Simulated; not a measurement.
# AuCr2S4, HSE06: a self-consistent calculation at fixed positions

Program: an electronic-structure code (development build), plane waves with its own PAW datasets. The cell is a known structure type with other elements put in, at an estimated volume. It was generated, and needn't be a real material.

## Input

Lengths are in Å, energies in eV and positions fractional. Keys for the starting density, mixing and convergence are left out.

```yaml
crystal:
  lattice:
    - [0.0, 3.493386, 0.0]
    - [6.067459, 0.0, 0.0]
    - [-2.929469, 1.746693, -5.68856]
  atoms:
    - { symbol: Au, position: [0.5, 0.5, 0.0] }
    - { symbol: Cr, position: [0.242, 0.7673, 0.516] }
    - { symbol: Cr, position: [0.758, 0.2327, 0.484] }
    - { symbol: S, position: [0.87, 0.478, 0.26] }
    - { symbol: S, position: [0.13, 0.522, 0.74] }
    - { symbol: S, position: [0.381, 0.942, 0.238] }
    - { symbol: S, position: [0.619, 0.058, 0.762] }
kpoints:
  mp_grid: { grid: [4, 2, 2], shift: [0, 0, 0] }
magnetization:
  spin_polarized: false
scf:
  occupations: { method: gaussian, width: 0.0131 }
hamiltonian:
  pseudopotentials: { kind: paw }
  xc: hse06
basis:
  ecutwfc: 420
```

## Result

The hybrid ran on the mesh above. Its free energy and density were then corrected to a 5×4×3 mesh, by adding the change that a PBE run showed between the two meshes.

- Free energy: -23513.5346 eV per cell, -3359.0764 eV per atom (its zero depends on the PAW datasets)
- Valence electrons: 71
- k-points at the start of the run: 12
- Spin: not polarised

Electrons near each atom are the smooth valence density's integral over a sphere (radii in Å: Au 1.40, Cr 1.40, S 1.32). The spheres may overlap, only waves up to 11 Å⁻¹ are summed, and the values aren't ionic charges.

| Atom | Electrons |
|---|---|
| Au 1 | 18.16 |
| Cr 2 | 13.23 |
| Cr 3 | 13.23 |
| S 4 | 5.48 |
| S 5 | 5.48 |
| S 6 | 5.40 |
| S 7 | 5.40 |

Long-wave Fourier components of the smooth valence density, as its integral over the cell times exp(-iG·r), in electrons:

| h k l | d, Å | Re | Im |
|---|---|---|---|
| 0 0 1 | 5.689 | -7.90 | 0.00 |
| 0 1 0 | 5.394 | -13.9 | 0.00 |
| 0 1 -1 | 5.313 | -16.9 | 0.00 |
| 1 0 0 | 3.340 | -11.9 | 0.00 |
| 1 0 1 | 3.340 | -11.9 | 0.00 |
| 0 1 1 | 3.243 | -14.4 | 0.00 |
| 0 1 -2 | 3.190 | -14.0 | 0.00 |
| 0 2 -1 | 3.033 | 25.3 | 0.00 |
| 1 1 0 | 3.027 | 25.0 | 0.00 |
| 1 -1 1 | 3.027 | 25.0 | 0.00 |
| 0 0 2 | 2.844 | 19.5 | 0.00 |
| 0 2 0 | 2.697 | 1.02 | 0.00 |
| 1 1 1 | 2.683 | -13.5 | 0.00 |
| 1 -1 0 | 2.683 | -13.5 | 0.00 |

This state isn't known to be the ground state.
